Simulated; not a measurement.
# CNd3, r2SCAN: a self-consistent calculation at fixed positions

Program: an electronic-structure code (development build), plane waves with its own PAW datasets. The cell is a crystal's, with a point defect. It was generated, and needn't be a real material.

## Input

Lengths are in Å, energies in eV and positions fractional. Keys for the starting density, mixing and convergence are left out.

```yaml
crystal:
  lattice:
    - [5.08143, -0.004275, -0.007244]
    - [-0.004275, 5.068705, -0.001542]
    - [-0.007244, -0.001542, 5.075177]
  atoms:
    - { symbol: C, position: [0.531149, 0.464404, 0.494803] }
    - { symbol: Nd, position: [0.476815, 0.513796, 0.012502] }
    - { symbol: Nd, position: [0.968853, 0.530668, 0.510415] }
    - { symbol: Nd, position: [0.50107, 0.017075, 0.468347] }
kpoints:
  mp_grid: { grid: [4, 4, 4], shift: [0.0, 0.5, 0.5] }
magnetization:
  spin_polarized: false
scf:
  occupations: { method: fermi_dirac }
  lower_state_search: standard
hamiltonian:
  pseudopotentials: { kind: paw }
  xc: r2scan
basis:
  ecutwfc: 500
```

## Result

- Free energy: -22277.8024 eV per cell, -5569.4506 eV per atom (its zero depends on the PAW datasets)
- Energy extrapolated to zero smearing: -22277.3399 eV per cell
- Valence electrons: 46
- k-points at the start of the run: 32
- Spin: not polarised

Electrons near each atom are the smooth valence density's integral over a sphere (radii in Å: C 1.06, Nd 1.40). The spheres may overlap, only waves up to 11 Å⁻¹ are summed, and the values aren't ionic charges.

| Atom | Electrons |
|---|---|
| C 1 | 3.78 |
| Nd 2 | 11.57 |
| Nd 3 | 11.64 |
| Nd 4 | 11.63 |

Long-wave Fourier components of the smooth valence density, as its integral over the cell times exp(-iG·r), in electrons:

| h k l | d, Å | Re | Im |
|---|---|---|---|
| 1 0 0 | 5.081 | -13.8 | 1.32 |
| 0 0 1 | 5.075 | -13.5 | -2.31 |
| 0 1 0 | 5.069 | -13.4 | 0.96 |
| 1 0 -1 | 3.596 | -4.61 | -6.15 |
| 1 -1 0 | 3.592 | -4.68 | -3.22 |
| 0 1 -1 | 3.587 | -4.59 | 2.00 |
| 1 0 1 | 3.586 | -4.94 | -0.55 |
| 1 1 0 | 3.586 | -4.83 | 1.40 |
| 0 1 1 | 3.585 | -5.03 | -0.64 |
| 1 -1 -1 | 2.934 | 16.0 | 5.21 |
| 1 1 -1 | 2.932 | 16.3 | -0.59 |
| 1 -1 1 | 2.930 | 16.2 | 5.80 |
| 1 1 1 | 2.925 | 16.6 | -0.15 |
| 2 0 0 | 2.541 | 16.9 | 2.59 |

This state isn't known to be the ground state.
